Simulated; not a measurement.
# S8Na4As4, a composed functional: a self-consistent calculation at fixed positions

Program: an electronic-structure code (development build), plane waves with its own PAW datasets. The cell is strained, with displaced atoms. It was generated, and needn't be a real material.

## Input

Lengths are in Å, energies in eV and positions fractional. Keys for the starting density, mixing and convergence are left out.

```yaml
crystal:
  lattice:
    - [4.145897, -0.001502, 4.139036]
    - [0.001877, 11.311974, -0.005979]
    - [-3.726292, -0.002811, 4.140949]
  atoms:
    - { symbol: S, position: [0.60489, 0.124566, 0.23046] }
    - { symbol: S, position: [0.386534, 0.62537, 0.267153] }
    - { symbol: S, position: [0.413623, 0.880274, 0.776123] }
    - { symbol: S, position: [0.599456, 0.367586, 0.746532] }
    - { symbol: Na, position: [0.514299, 0.131156, 0.734856] }
    - { symbol: Na, position: [0.500506, 0.620105, 0.763205] }
    - { symbol: Na, position: [0.499374, 0.875914, 0.284621] }
    - { symbol: Na, position: [0.510462, 0.388111, 0.232394] }
    - { symbol: S, position: [0.019991, 0.158468, 0.627136] }
    - { symbol: S, position: [0.981114, 0.654122, 0.865954] }
    - { symbol: S, position: [0.984934, 0.838068, 0.393701] }
    - { symbol: S, position: [0.028412, 0.343969, 0.136259] }
    - { symbol: As, position: [0.967642, 0.143274, 0.227942] }
    - { symbol: As, position: [0.033138, 0.643728, 0.269585] }
    - { symbol: As, position: [0.040964, 0.855386, 0.780004] }
    - { symbol: As, position: [0.95603, 0.367887, 0.732974] }
kpoints:
  mp_grid: { grid: [3, 2, 3], shift: [0.0, 0.0, 0.0] }
magnetization:
  spin_polarized: false
scf:
  occupations: { method: fermi_dirac }
  lower_state_search: "off"
hamiltonian:
  pseudopotentials: { kind: paw }
  xc: { exchange: { b88: 0.14, rpw86: 0.86 }, correlation: pbe }
basis:
  ecutwfc: 420
```

## Result

- Free energy: -32847.4921 eV per cell, -2052.9683 eV per atom (its zero depends on the PAW datasets)
- Energy extrapolated to zero smearing: -32847.4915 eV per cell
- Valence electrons: 144
- k-points at the start of the run: 10
- Spin: not polarised

Electrons near each atom are the smooth valence density's integral over a sphere (radii in Å: S 1.32, Na 1.40, As 1.40). The spheres may overlap, only waves up to 11 Å⁻¹ are summed, and the values aren't ionic charges.

| Atom | Electrons |
|---|---|
| S 1 | 5.44 |
| S 2 | 5.51 |
| S 3 | 5.38 |
| S 4 | 5.51 |
| Na 5 | 8.29 |
| Na 6 | 8.25 |
| Na 7 | 8.26 |
| Na 8 | 8.27 |
| S 9 | 5.34 |
| S 10 | 5.38 |
| S 11 | 5.45 |
| S 12 | 5.36 |
| As 13 | 14.20 |
| As 14 | 14.29 |
| As 15 | 14.18 |
| As 16 | 14.15 |

Long-wave Fourier components of the smooth valence density, as the integral over the cell of the density times exp(-iG·r), in electrons:

| h k l | d, Å | Re | Im |
|---|---|---|---|
| 0 1 0 | 11.312 | -1.63 | 0.53 |
| 1 0 0 | 5.851 | 22.2 | 1.10 |
| 0 2 0 | 5.656 | -16.7 | -0.02 |
| 0 0 1 | 5.563 | 0.30 | 0.49 |
| 1 -1 0 | 5.198 | -16.5 | -1.20 |
| 1 1 0 | 5.196 | 15.3 | 0.39 |
| 0 1 -1 | 4.994 | -3.91 | -0.75 |
| 0 1 1 | 4.990 | -3.85 | -1.23 |
| 1 0 1 | 4.140 | -0.55 | -0.88 |
| 1 -2 0 | 4.067 | -15.8 | 0.93 |
| 1 2 0 | 4.066 | -16.3 | -0.37 |
| 0 2 -1 | 3.968 | 21.5 | 0.23 |
| 0 2 1 | 3.964 | -20.7 | 0.16 |
| 1 0 -1 | 3.931 | 2.03 | 0.49 |

This state isn't known to be the ground state.
